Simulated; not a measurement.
# La2O6Al2, r2SCAN: a self-consistent calculation at fixed positions

Program: an electronic-structure code (development build), plane waves with its own PAW datasets. The cell is a known structure type with other elements put in, then strained and with its atoms displaced. It was generated, and needn't be a real material.

## Input

Lengths are in Å, energies in eV and positions fractional. Keys for the starting density, mixing and convergence are left out.

```yaml
crystal:
  lattice:
    - [2.681345, 1.553279, 4.410353]
    - [-2.7051, 1.54829, 4.426737]
    - [-0.016198, -3.094824, 4.416153]
  atoms:
    - { symbol: La, position: [0.241091, 0.241162, 0.247637] }
    - { symbol: La, position: [0.753317, 0.747698, 0.734155] }
    - { symbol: O, position: [0.789735, 0.704538, 0.250956] }
    - { symbol: O, position: [0.245141, 0.787879, 0.698355] }
    - { symbol: O, position: [0.715973, 0.259797, 0.774627] }
    - { symbol: O, position: [0.214286, 0.308016, 0.739021] }
    - { symbol: O, position: [0.738965, 0.201286, 0.302451] }
    - { symbol: O, position: [0.283999, 0.754745, 0.216198] }
    - { symbol: Al, position: [0.014817, 0.028264, 0.993092] }
    - { symbol: Al, position: [0.482571, 0.496611, 0.49837] }
kpoints:
  mp_grid: { grid: [4, 4, 4], shift: [0.5, 0.5, 0.5] }
magnetization:
  spin_polarized: false
scf:
  occupations: { method: fermi_dirac }
  lower_state_search: "off"
hamiltonian:
  pseudopotentials: { kind: paw }
  xc: r2scan
basis:
  ecutwfc: 500
```

## Result

- Free energy: -17041.4172 eV per cell, -1704.1417 eV per atom (its zero depends on the PAW datasets)
- Energy extrapolated to zero smearing: -17041.4172 eV per cell
- Valence electrons: 64
- k-points at the start of the run: 32
- Spin: not polarised

Electrons near each atom are the smooth valence density's integral over a sphere (radii in Å: La 1.40, O 0.95, Al 1.40). The spheres may overlap, only waves up to 11 Å⁻¹ are summed, and the values aren't ionic charges.

| Atom | Electrons |
|---|---|
| La 1 | 8.20 |
| La 2 | 8.21 |
| O 3 | 5.78 |
| O 4 | 5.81 |
| O 5 | 5.80 |
| O 6 | 5.92 |
| O 7 | 5.86 |
| O 8 | 5.87 |
| Al 9 | 3.55 |
| Al 10 | 4.26 |

Long-wave Fourier components of the smooth valence density, as the integral over the cell of the density times exp(-iG·r), in electrons:

| h k l | d, Å | Re | Im |
|---|---|---|---|
| 1 1 1 | 4.418 | -1.35 | -0.38 |
| 0 1 0 | 4.401 | -0.49 | 0.08 |
| 1 0 0 | 4.393 | 0.53 | -0.23 |
| 0 0 1 | 4.383 | -2.47 | 0.05 |
| 0 1 1 | 3.822 | 0.39 | -1.73 |
| 1 1 0 | 3.806 | 0.34 | 0.18 |
| 1 0 1 | 3.800 | 0.12 | -0.42 |
| 1 2 1 | 2.707 | -0.59 | -0.13 |
| 1 1 2 | 2.696 | -0.81 | 0.44 |
| 2 1 1 | 2.695 | -1.22 | 2.36 |
| 1 -1 0 | 2.693 | -2.25 | -0.38 |
| 1 0 -1 | 2.687 | -1.46 | -0.53 |
| 0 1 -1 | 2.683 | -2.28 | 1.25 |
| 1 2 2 | 2.309 | -0.47 | 0.00 |

This state isn't known to be the ground state.
